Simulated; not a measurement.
# In2Se4Tl2, a composed functional: a self-consistent calculation at fixed positions

Program: an electronic-structure code (development build), plane waves with its own PAW datasets. The cell is strained, with displaced atoms. It was generated, and needn't be a real material.

## Input

Lengths are in Å, energies in eV and positions fractional. Keys for the starting density, mixing and convergence are left out.

```yaml
crystal:
  lattice:
    - [-4.091032, 4.073438, 3.375956]
    - [4.139338, -4.024491, 3.375199]
    - [4.032903, 3.966361, -3.31819]
  atoms:
    - { symbol: In, position: [0.758014, 0.228777, 0.423162] }
    - { symbol: In, position: [0.304949, 0.801946, 0.511668] }
    - { symbol: Se, position: [0.704419, 0.178957, 0.793129] }
    - { symbol: Se, position: [0.213265, 0.287805, 0.501866] }
    - { symbol: Se, position: [0.258263, 0.791381, 0.149578] }
    - { symbol: Se, position: [0.7887, 0.651589, 0.490436] }
    - { symbol: Tl, position: [0.251681, 0.263177, 0.050556] }
    - { symbol: Tl, position: [0.728185, 0.728315, 0.974149] }
kpoints:
  mp_grid: { grid: [2, 2, 2], shift: [0, 0, 0] }
magnetization:
  spin_polarized: false
scf:
  occupations: { method: fermi_dirac }
hamiltonian:
  pseudopotentials: { kind: paw }
  xc:
    exchange: pbe
    correlation: pbe
    exx: { coeff: 0.461, omega: 0.238 }
basis:
  ecutwfc: 420
```

## Result

The hybrid ran on the mesh above. Its free energy and density were then corrected to a 4×4×3 mesh, by adding the change that a PBE run showed between the two meshes.

- Free energy: -56001.4540 eV per cell, -7000.1817 eV per atom (its zero depends on the PAW datasets)
- Valence electrons: 116
- k-points at the start of the run: 8
- Spin: not polarised

Electrons near each atom are the smooth valence density's integral over a sphere (radii in Å: In 1.40, Se 1.40, Tl 1.40). The spheres may overlap, only waves up to 11 Å⁻¹ are summed, and the values aren't ionic charges.

| Atom | Electrons |
|---|---|
| In 1 | 11.33 |
| In 2 | 11.59 |
| Se 3 | 15.17 |
| Se 4 | 14.90 |
| Se 5 | 15.17 |
| Se 6 | 14.93 |
| Tl 7 | 11.19 |
| Tl 8 | 11.16 |

Long-wave Fourier components of the smooth valence density, as the integral over the cell of the density times exp(-iG·r), in electrons:

| h k l | d, Å | Re | Im |
|---|---|---|---|
| 1 -1 0 | 5.772 | -6.11 | -2.12 |
| 0 0 1 | 5.689 | -16.0 | -4.24 |
| 0 1 0 | 5.241 | 0.74 | -1.84 |
| 1 0 0 | 5.207 | -2.58 | -0.10 |
| 1 0 -1 | 5.168 | 15.9 | 0.30 |
| 0 1 -1 | 5.133 | -5.20 | 3.40 |
| 1 -1 -1 | 4.085 | 8.00 | 2.11 |
| 1 -1 1 | 4.019 | 0.23 | 1.63 |
| 1 1 -1 | 3.375 | 12.7 | 9.57 |
| 1 -2 0 | 3.228 | -37.5 | 8.50 |
| 0 1 1 | 3.217 | 19.2 | 7.76 |
| 2 -1 -1 | 3.212 | -32.8 | 3.85 |
| 2 -1 0 | 3.204 | 17.7 | -4.02 |
| 1 0 1 | 3.192 | -23.5 | -6.43 |

This state isn't known to be the ground state.
